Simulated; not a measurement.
# Si4Zr2, a composed functional: a self-consistent calculation at fixed positions

Program: an electronic-structure code (development build), plane waves with its own PAW datasets. The cell is a crystal's, with a point defect. It was generated, and needn't be a real material.

## Input

Lengths are in Å, energies in eV and positions fractional. Keys for the starting density, mixing and convergence are left out.

```yaml
crystal:
  lattice:
    - [3.626899, 0.017446, -0.043179]
    - [1.778839, -7.310249, 0.037136]
    - [0.042598, 0.029204, -3.698621]
  atoms:
    - { symbol: Si, position: [0.729587, 0.52424, 0.792911] }
    - { symbol: Zr, position: [0.247919, 0.493549, 0.268356] }
    - { symbol: Zr, position: [0.119894, 0.810052, 0.764074] }
    - { symbol: Si, position: [0.901378, 0.209532, 0.280029] }
    - { symbol: Si, position: [0.393234, 0.129321, 0.769966] }
    - { symbol: Si, position: [0.573882, 0.89578, 0.257015] }
kpoints:
  mp_grid: { grid: [3, 2, 3], shift: [0, 0, 0] }
magnetization:
  spin_polarized: false
scf:
  occupations: { method: fermi_dirac }
hamiltonian:
  pseudopotentials: { kind: paw }
  xc: { exchange: pbesol, correlation: pbesol, exx: { coeff: 0.222 } }
basis:
  ecutwfc: 420
```

## Result

The hybrid ran on the mesh above. Its free energy and density were then corrected to a 5×3×5 mesh, by adding the change that a PBEsol run showed between the two meshes.

- Free energy: -10792.1436 eV per cell, -1798.6906 eV per atom (its zero depends on the PAW datasets)
- Valence electrons: 40
- k-points at the start of the run: 10
- Spin: not polarised

Electrons near each atom are the smooth valence density's integral over a sphere (radii in Å: Si 1.40, Zr 1.40). The spheres may overlap, only waves up to 11 Å⁻¹ are summed, and the values aren't ionic charges.

| Atom | Electrons |
|---|---|
| Si 1 | 3.72 |
| Zr 2 | 10.33 |
| Zr 3 | 10.32 |
| Si 4 | 3.33 |
| Si 5 | 3.42 |
| Si 6 | 3.58 |

Long-wave Fourier components of the smooth valence density, as its integral over the cell times exp(-iG·r), in electrons:

| h k l | d, Å | Re | Im |
|---|---|---|---|
| 0 1 0 | 7.318 | -4.26 | 6.35 |
| 0 0 1 | 3.697 | 0.12 | 0.00 |
| 0 2 0 | 3.659 | 2.43 | 4.22 |
| 1 0 0 | 3.527 | 3.64 | -9.62 |
| 1 1 0 | 3.512 | 4.05 | 7.25 |
| 0 1 -1 | 3.321 | 6.64 | -6.40 |
| 0 1 1 | 3.280 | -5.38 | 7.80 |
| 1 -1 0 | 2.923 | -2.52 | 0.20 |
| 1 2 0 | 2.897 | -1.23 | 0.23 |
| 0 2 -1 | 2.622 | 1.12 | 7.61 |
| 1 0 1 | 2.587 | -0.96 | 3.28 |
| 0 2 1 | 2.581 | -2.32 | -7.21 |
| 1 1 1 | 2.571 | 3.04 | 3.72 |
| 1 1 -1 | 2.523 | -2.37 | -4.49 |

This state isn't known to be the ground state.
